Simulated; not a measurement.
# K2PtCl5Br, BLYP: a self-consistent calculation at fixed positions

Program: an electronic-structure code (development build), plane waves with its own PAW datasets. The cell is a crystal's, with a point defect. It was generated, and needn't be a real material.

## Input

Lengths are in Å, energies in eV and positions fractional. Keys for the starting density, mixing and convergence are left out.

```yaml
crystal:
  lattice:
    - [-0.037339, 4.944103, 5.042784]
    - [4.92374, -0.068964, 5.074409]
    - [5.019168, 5.071156, -0.164392]
  atoms:
    - { symbol: K, position: [0.25911, 0.254573, 0.245525] }
    - { symbol: K, position: [0.727967, 0.77525, 0.725683] }
    - { symbol: Pt, position: [0.979127, 0.997615, 0.031904] }
    - { symbol: Cl, position: [0.776041, 0.197902, 0.248414] }
    - { symbol: Cl, position: [0.237876, 0.770989, 0.254604] }
    - { symbol: Cl, position: [0.200159, 0.772493, 0.758459] }
    - { symbol: Br, position: [0.774459, 0.244979, 0.752807] }
    - { symbol: Cl, position: [0.215634, 0.274208, 0.728773] }
    - { symbol: Cl, position: [0.744044, 0.768605, 0.226983] }
kpoints:
  mp_grid: { grid: [3, 3, 3], shift: [0.0, 0.0, 0.0] }
magnetization:
  spin_polarized: false
scf:
  occupations: { method: fermi_dirac, width: 0.1004 }
  lower_state_search: "off"
hamiltonian:
  pseudopotentials: { kind: paw }
  xc: blyp
basis:
  ecutwfc: 420
```

## Result

- Free energy: -23863.2470 eV per cell, -2651.4719 eV per atom (its zero depends on the PAW datasets)
- Energy extrapolated to zero smearing: -23863.2435 eV per cell
- Valence electrons: 78
- k-points at the start of the run: 14
- Spin: not polarised

Electrons near each atom are the smooth valence density's integral over a sphere (radii in Å: K 1.40, Pt 1.40, Cl 1.28, Br 1.40). The spheres may overlap, only waves up to 11 Å⁻¹ are summed, and the values aren't ionic charges.

| Atom | Electrons |
|---|---|
| K 1 | 7.78 |
| K 2 | 7.78 |
| Pt 3 | 17.09 |
| Cl 4 | 6.47 |
| Cl 5 | 6.18 |
| Cl 6 | 6.17 |
| Br 7 | 6.09 |
| Cl 8 | 6.11 |
| Cl 9 | 6.17 |

Long-wave Fourier components of the smooth valence density, as its integral over the cell times exp(-iG·r), in electrons:

| h k l | d, Å | Re | Im |
|---|---|---|---|
| 0 0 1 | 5.986 | 14.6 | -3.33 |
| 0 1 0 | 5.837 | 19.8 | 0.72 |
| 1 0 0 | 5.791 | 18.9 | 1.79 |
| 1 1 1 | 5.736 | 18.0 | -0.97 |
| 1 1 0 | 5.137 | 11.2 | 3.93 |
| 1 0 1 | 5.039 | 11.8 | 1.29 |
| 0 1 1 | 4.989 | 11.3 | -4.18 |
| 0 1 -1 | 3.668 | 15.3 | 4.21 |
| 1 0 -1 | 3.626 | 14.2 | 2.72 |
| 1 1 2 | 3.565 | 14.7 | 0.63 |
| 1 2 1 | 3.533 | 14.7 | -4.36 |
| 2 1 1 | 3.530 | 15.4 | 2.60 |
| 1 -1 0 | 3.526 | 15.9 | 5.02 |
| 1 1 -1 | 3.143 | 10.3 | 4.60 |

This state isn't known to be the ground state.
